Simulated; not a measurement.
# Pb2Ti2O6, a composed functional +U: a self-consistent calculation at fixed positions

Program: an electronic-structure code (development build), plane waves with its own PAW datasets. The cell matches entry 1011028 of the Crystallography Open Database, at 0.981 times its volume per atom.

## Input

Lengths are in Å, energies in eV and positions fractional. Keys for the starting density, mixing and convergence are left out.

```yaml
crystal:
  lattice:
    - [3.97416014, 0.0, 3.84996764]
    - [0.0, 4.18379709, 0.0]
    - [3.97416014, 0.0, -3.84996764]
  atoms:
    - { symbol: Pb, position: [0.0, 0.0, 0.0] }
    - { symbol: Pb, position: [0.5, 0.0, 0.5] }
    - { symbol: Ti, position: [0.0, 0.5, 0.5], spin: 1.0 }
    - { symbol: Ti, position: [0.5, 0.5, 0.0], spin: 1.0 }
    - { symbol: O, position: [0.25, 0.5, 0.25] }
    - { symbol: O, position: [0.75, 0.5, 0.75] }
    - { symbol: O, position: [0.0, 0.0, 0.5] }
    - { symbol: O, position: [0.5, 0.0, 0.0] }
    - { symbol: O, position: [0.25, 0.5, 0.75] }
    - { symbol: O, position: [0.75, 0.5, 0.25] }
kpoints:
  mp_grid: { grid: [3, 4, 3], shift: [0.5, 0.0, 0.5] }
magnetization:
  spin_polarized: true
scf:
  occupations: { method: gaussian, width: 0.0189 }
  lower_state_search: "off"
hamiltonian:
  pseudopotentials: { kind: paw }
  xc:
    exchange: { pbe: { weight: 1.0, kappa: 1.101, mu: 0.1433 } }
    correlation: { pbesol: 1.0 }
  hubbard:
    projectors: all-electron-ortho-atomic
    sites: [{ species: Ti, l: d, u_eff: 6.34 }]
basis:
  ecutwfc: 420
```

## Result

- Free energy: -31926.5367 eV per cell, -3192.6537 eV per atom (its zero depends on the PAW datasets)
- Energy extrapolated to zero smearing: -31926.5367 eV per cell
- Valence electrons: 88
- k-points at the start of the run: 12
- Spin: collinear, with every site's spin moment under 0.01 μB

Electrons near each atom are the smooth valence density's integral over a sphere (radii in Å: Pb 1.40, Ti 1.40, O 0.95). The spheres may overlap, only waves up to 11 Å⁻¹ are summed, and the values aren't ionic charges.

| Atom | Electrons |
|---|---|
| Pb 1 | 11.77 |
| Pb 2 | 11.77 |
| Ti 3 | 11.56 |
| Ti 4 | 11.56 |
| O 5 | 5.74 |
| O 6 | 5.74 |
| O 7 | 5.64 |
| O 8 | 5.64 |
| O 9 | 5.69 |
| O 10 | 5.69 |

Long-wave Fourier components of the smooth valence density, as the integral over the cell of the density times exp(-iG·r), in electrons:

| h k l | d, Å | Re | Im |
|---|---|---|---|
| 0 1 0 | 4.184 | -8.51 | 0.00 |
| 1 0 1 | 3.974 | -8.47 | 0.00 |
| 1 0 -1 | 3.850 | -8.44 | 0.00 |
| 1 1 1 | 2.881 | 19.1 | 0.00 |
| 1 -1 1 | 2.881 | 19.1 | 0.00 |
| 1 1 -1 | 2.833 | 18.7 | 0.00 |
| 1 -1 -1 | 2.833 | 18.7 | 0.00 |
| 0 0 2 | 2.765 | 18.2 | 0.00 |
| 2 0 0 | 2.765 | 18.2 | 0.00 |
| 0 1 2 | 2.307 | 21.4 | 0.00 |
| 0 1 -2 | 2.307 | 21.4 | 0.00 |
| 2 1 0 | 2.307 | 21.4 | 0.00 |
| 2 -1 0 | 2.307 | 21.4 | 0.00 |
| 0 2 0 | 2.092 | 38.7 | 0.00 |

This state isn't known to be the ground state.
